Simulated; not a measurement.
# La2V2O8, r2SCAN +U: a self-consistent calculation at fixed positions

Program: an electronic-structure code (development build), plane waves with its own PAW datasets. The cell is a known structure type with other elements put in, at an estimated volume. It was generated, and needn't be a real material.

## Input

Lengths are in Å, energies in eV and positions fractional. Keys for the starting density, mixing and convergence are left out.

```yaml
crystal:
  lattice:
    - [-3.600948, 3.600948, 3.18158]
    - [3.600948, -3.600948, 3.18158]
    - [3.600948, 3.600948, -3.18158]
  atoms:
    - { symbol: La, position: [0.875, 0.125, 0.75] }
    - { symbol: La, position: [0.125, 0.875, 0.25] }
    - { symbol: V, position: [0.625, 0.375, 0.25] }
    - { symbol: V, position: [0.375, 0.625, 0.75] }
    - { symbol: O, position: [0.635, 0.2008, 0.4342] }
    - { symbol: O, position: [0.2008, 0.2666, 0.5658] }
    - { symbol: O, position: [0.2666, 0.2008, 0.0658] }
    - { symbol: O, position: [0.2008, 0.635, 0.9342] }
    - { symbol: O, position: [0.365, 0.7992, 0.5658] }
    - { symbol: O, position: [0.7992, 0.365, 0.0658] }
    - { symbol: O, position: [0.7334, 0.7992, 0.9342] }
    - { symbol: O, position: [0.7992, 0.7334, 0.4342] }
kpoints:
  mp_grid: { grid: [4, 4, 4], shift: [0.0, 0.0, 0.0] }
magnetization:
  spin_polarized: false
scf:
  occupations: { method: fermi_dirac }
  lower_state_search: "off"
hamiltonian:
  pseudopotentials: { kind: paw }
  xc: r2scan
  hubbard:
    projectors: all-electron-ortho-atomic
    sites:
      - { species: La, l: d, u_eff: 6.59 }
      - { species: O, l: p, u_eff: 3.19 }
basis:
  ecutwfc: 500
```

## Result

- Free energy: -22910.2098 eV per cell, -1909.1842 eV per atom (its zero depends on the PAW datasets)
- Energy extrapolated to zero smearing: -22910.2098 eV per cell
- Valence electrons: 96
- k-points at the start of the run: 13
- Spin: not polarised

Electrons near each atom are the smooth valence density's integral over a sphere (radii in Å: La 1.40, V 1.40, O 0.95). The spheres may overlap, only waves up to 11 Å⁻¹ are summed, and the values aren't ionic charges.

| Atom | Electrons |
|---|---|
| La 1 | 8.25 |
| La 2 | 8.25 |
| V 3 | 14.54 |
| V 4 | 14.54 |
| O 5 | 5.85 |
| O 6 | 5.85 |
| O 7 | 5.85 |
| O 8 | 5.85 |
| O 9 | 5.85 |
| O 10 | 5.85 |
| O 11 | 5.85 |
| O 12 | 5.85 |

Eigenvalues of the Hubbard occupation matrices (for one spin):

- La 1 5d: 0.07 0.12 0.12 0.13 0.17
- La 2 5d: 0.07 0.12 0.12 0.13 0.17
- O 5 2p: 0.78 0.83 0.85
- O 6 2p: 0.78 0.83 0.85
- O 7 2p: 0.78 0.83 0.85
- O 8 2p: 0.78 0.83 0.85
- O 9 2p: 0.78 0.83 0.85
- O 10 2p: 0.78 0.83 0.85
- O 11 2p: 0.78 0.83 0.85
- O 12 2p: 0.78 0.83 0.85

Long-wave Fourier components of the smooth valence density, as its integral over the cell times exp(-iG·r), in electrons:

| h k l | d, Å | Re | Im |
|---|---|---|---|
| 0 1 -1 | 4.769 | 6.57 | 0.00 |
| 1 0 0 | 4.769 | -6.57 | 0.00 |
| 1 0 -1 | 4.769 | -6.57 | 0.00 |
| 0 1 0 | 4.769 | -6.57 | 0.00 |
| 1 -1 1 | 3.601 | -35.0 | 0.00 |
| 1 -1 -1 | 3.601 | 35.0 | 0.00 |
| 0 1 -2 | 2.874 | 16.3 | 0.00 |
| 1 0 -2 | 2.874 | 16.3 | 0.00 |
| 0 1 1 | 2.874 | -16.3 | 0.00 |
| 1 0 1 | 2.874 | 16.3 | 0.00 |
| 1 -2 0 | 2.874 | 16.3 | 0.00 |
| 1 -2 1 | 2.874 | 16.3 | 0.00 |
| 2 -1 0 | 2.874 | 16.3 | 0.00 |
| 2 -1 -1 | 2.874 | -16.3 | 0.00 |

This state isn't known to be the ground state.
